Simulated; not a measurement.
# TeLiS4Ti, r2SCAN: a self-consistent calculation at fixed positions

Program: an electronic-structure code (development build), plane waves with its own PAW datasets. The cell is a known structure type with other elements put in, at an estimated volume. It was generated, and needn't be a real material.

## Input

Lengths are in Å, energies in eV and positions fractional. Keys for the starting density, mixing and convergence are left out.

```yaml
crystal:
  lattice:
    - [0.0, 5.9214289, 0.0]
    - [5.9214289, 0.0, 0.0]
    - [2.96071395, 2.96071395, -4.59947816]
  atoms:
    - { symbol: Te, position: [0.75, 0.25, 0.5] }
    - { symbol: Li, position: [0.5, 0.5, 0.0] }
    - { symbol: S, position: [0.412, 0.9223, 0.7304] }
    - { symbol: S, position: [0.0777, 0.1424, 0.2696] }
    - { symbol: S, position: [0.8576, 0.3473, 0.7304] }
    - { symbol: S, position: [0.6527, 0.588, 0.2696] }
    - { symbol: Ti, position: [0.0, 0.0, 0.0] }
kpoints:
  mp_grid: { grid: [4, 4, 4], shift: [0.0, 0.0, 0.0] }
magnetization:
  spin_polarized: true
scf:
  occupations: { method: fermi_dirac, width: 0.0359 }
hamiltonian:
  pseudopotentials: { kind: paw }
  xc: r2scan
total_charge: -1
basis:
  ecutwfc: 500
```

## Result

- Free energy: -13319.3382 eV per cell, -1902.7626 eV per atom (its zero depends on the PAW datasets)
- Energy extrapolated to zero smearing: -13319.3329 eV per cell
- Valence electrons: 56
- k-points at the start of the run: 14
- Spin: collinear
- Total spin moment of the cell: about 2.0 μB

Electrons near each atom are the smooth valence density's integral over a sphere (radii in Å: Te 1.40, Li 1.40, S 1.32, Ti 1.40). The spheres may overlap, only waves up to 11 Å⁻¹ are summed, and the values aren't ionic charges. The spin moments are the program's own, from other spheres that don't overlap.

| Atom | Electrons | Spin moment, μB |
|---|---|---|
| Te 1 | 15.28 | 0.00 |
| Li 2 | 2.77 | 0.01 |
| S 3 | 5.76 | -0.02 |
| S 4 | 5.76 | -0.02 |
| S 5 | 5.76 | -0.02 |
| S 6 | 5.76 | -0.02 |
| Ti 7 | 11.08 | 1.27 |

Long-wave Fourier components of the smooth valence density, as its integral over the cell times exp(-iG·r), in electrons:

| h k l | d, Å | Re | Im |
|---|---|---|---|
| 0 1 0 | 4.979 | 7.81 | -15.3 |
| 0 1 1 | 4.979 | 7.81 | 15.3 |
| 1 0 0 | 4.979 | 7.81 | 15.3 |
| 1 0 1 | 4.979 | 7.81 | -15.3 |
| 0 0 1 | 4.599 | -2.63 | 0.00 |
| 1 1 1 | 4.187 | -1.08 | 0.00 |
| 1 -1 0 | 4.187 | -1.08 | 0.00 |
| 1 1 2 | 3.096 | 18.9 | 10.8 |
| 1 1 0 | 3.096 | 18.9 | -10.8 |
| 1 -1 1 | 3.096 | 18.9 | -10.8 |
| 1 -1 -1 | 3.096 | 18.9 | 10.8 |
| 0 2 1 | 2.961 | 8.79 | 0.00 |
| 2 0 1 | 2.961 | 8.79 | 0.00 |
| 0 1 -1 | 2.723 | 4.85 | 7.41 |

This state isn't known to be the ground state.
